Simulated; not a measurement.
# TiCd, r2SCAN: a self-consistent calculation at fixed positions

Program: an electronic-structure code (development build), plane waves with its own PAW datasets. The cell is a known structure type with other elements put in, at an estimated volume. It was generated, and needn't be a real material.

## Input

Lengths are in Å, energies in eV and positions fractional. Keys for the starting density, mixing and convergence are left out.

```yaml
crystal:
  lattice:
    - [3.421691, 0.0, 0.0]
    - [0.0, 3.421691, 0.0]
    - [0.0, 0.0, 3.421691]
  atoms:
    - { symbol: Ti, position: [0.5, 0.5, 0.5] }
    - { symbol: Cd, position: [0.0, 0.0, 0.0] }
kpoints:
  mp_grid: { grid: [5, 5, 5], shift: [0.5, 0.5, 0.5] }
magnetization:
  spin_polarized: false
scf:
  occupations: { method: fermi_dirac }
  lower_state_search: "off"
hamiltonian:
  pseudopotentials: { kind: paw }
  xc: r2scan
basis:
  ecutwfc: 500
```

## Result

- Free energy: -10772.3754 eV per cell, -5386.1877 eV per atom (its zero depends on the PAW datasets)
- Energy extrapolated to zero smearing: -10772.3459 eV per cell
- Valence electrons: 32
- k-points at the start of the run: 10
- Spin: not polarised

Electrons near each atom are the smooth valence density's integral over a sphere (radii in Å: Ti 1.40, Cd 1.40). The spheres may overlap, only waves up to 11 Å⁻¹ are summed, and the values aren't ionic charges.

| Atom | Electrons |
|---|---|
| Ti 1 | 10.56 |
| Cd 2 | 18.91 |

Long-wave Fourier components of the smooth valence density, as the integral over the cell of the density times exp(-iG·r), in electrons:

| h k l | d, Å | Re | Im |
|---|---|---|---|
| 0 0 1 | 3.422 | 6.67 | 0.00 |
| 0 1 0 | 3.422 | 6.67 | 0.00 |
| 1 0 0 | 3.422 | 6.67 | 0.00 |
| 0 1 1 | 2.420 | 17.2 | 0.00 |
| 0 1 -1 | 2.420 | 17.2 | 0.00 |
| 1 0 1 | 2.420 | 17.2 | 0.00 |
| 1 0 -1 | 2.420 | 17.2 | 0.00 |
| 1 1 0 | 2.420 | 17.2 | 0.00 |
| 1 -1 0 | 2.420 | 17.2 | 0.00 |
| 1 1 1 | 1.976 | 4.29 | 0.00 |
| 1 1 -1 | 1.976 | 4.29 | 0.00 |
| 1 -1 1 | 1.976 | 4.29 | 0.00 |
| 1 -1 -1 | 1.976 | 4.29 | 0.00 |
| 0 0 2 | 1.711 | 11.4 | 0.00 |

This state isn't known to be the ground state.
